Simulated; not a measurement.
# Ir2Zr4, r2SCAN: a self-consistent calculation at fixed positions

Program: an electronic-structure code (development build), plane waves with its own PAW datasets. The cell is a known structure type with other elements put in, at an estimated volume. It was generated, and needn't be a real material.

## Input

Lengths are in Å, energies in eV and positions fractional. Keys for the starting density, mixing and convergence are left out.

```yaml
crystal:
  lattice:
    - [-3.318958, 3.318958, 2.863725]
    - [3.318958, -3.318958, 2.863725]
    - [3.318958, 3.318958, -2.863725]
  atoms:
    - { symbol: Ir, position: [0.25, 0.25, 0.0] }
    - { symbol: Ir, position: [0.75, 0.75, 0.0] }
    - { symbol: Zr, position: [0.6667, 0.1667, 0.8334] }
    - { symbol: Zr, position: [0.1667, 0.3333, 0.5] }
    - { symbol: Zr, position: [0.3333, 0.8333, 0.1666] }
    - { symbol: Zr, position: [0.8333, 0.6667, 0.5] }
kpoints:
  mp_grid: { grid: [4, 4, 4], shift: [0.0, 0.0, 0.0] }
magnetization:
  spin_polarized: false
scf:
  occupations: { method: fermi_dirac, width: 0.0174 }
  lower_state_search: "off"
hamiltonian:
  pseudopotentials: { kind: paw }
  xc: r2scan
basis:
  ecutwfc: 500
```

## Result

- Free energy: -40681.8029 eV per cell, -6780.3005 eV per atom (its zero depends on the PAW datasets)
- Energy extrapolated to zero smearing: -40681.7948 eV per cell
- Valence electrons: 82
- k-points at the start of the run: 13
- Spin: not polarised

Electrons near each atom are the smooth valence density's integral over a sphere (radii in Å: Ir 1.40, Zr 1.40). The spheres may overlap, only waves up to 11 Å⁻¹ are summed, and the values aren't ionic charges.

| Atom | Electrons |
|---|---|
| Ir 1 | 16.14 |
| Ir 2 | 16.14 |
| Zr 3 | 9.96 |
| Zr 4 | 9.96 |
| Zr 5 | 9.96 |
| Zr 6 | 9.96 |

Long-wave Fourier components of the smooth valence density, as its integral over the cell times exp(-iG·r), in electrons:

| h k l | d, Å | Re | Im |
|---|---|---|---|
| 0 0 1 | 4.694 | 18.4 | 0.00 |
| 1 -1 0 | 4.694 | 18.4 | 0.00 |
| 1 -1 1 | 3.319 | 8.75 | 0.00 |
| 1 -1 -1 | 3.319 | 8.75 | 0.00 |
| 1 1 -1 | 2.864 | 3.00 | 0.00 |
| 1 0 -2 | 2.636 | 14.9 | 0.00 |
| 2 -1 0 | 2.636 | 14.9 | 0.00 |
| 0 1 1 | 2.636 | 14.9 | 0.00 |
| 0 1 -2 | 2.636 | -14.9 | 0.00 |
| 1 0 1 | 2.636 | -14.9 | 0.00 |
| 1 -2 0 | 2.636 | -14.9 | 0.00 |
| 1 -2 1 | 2.636 | 14.9 | 0.00 |
| 2 -1 -1 | 2.636 | -14.9 | 0.00 |
| 1 1 0 | 2.445 | -20.0 | 0.00 |

This state isn't known to be the ground state.
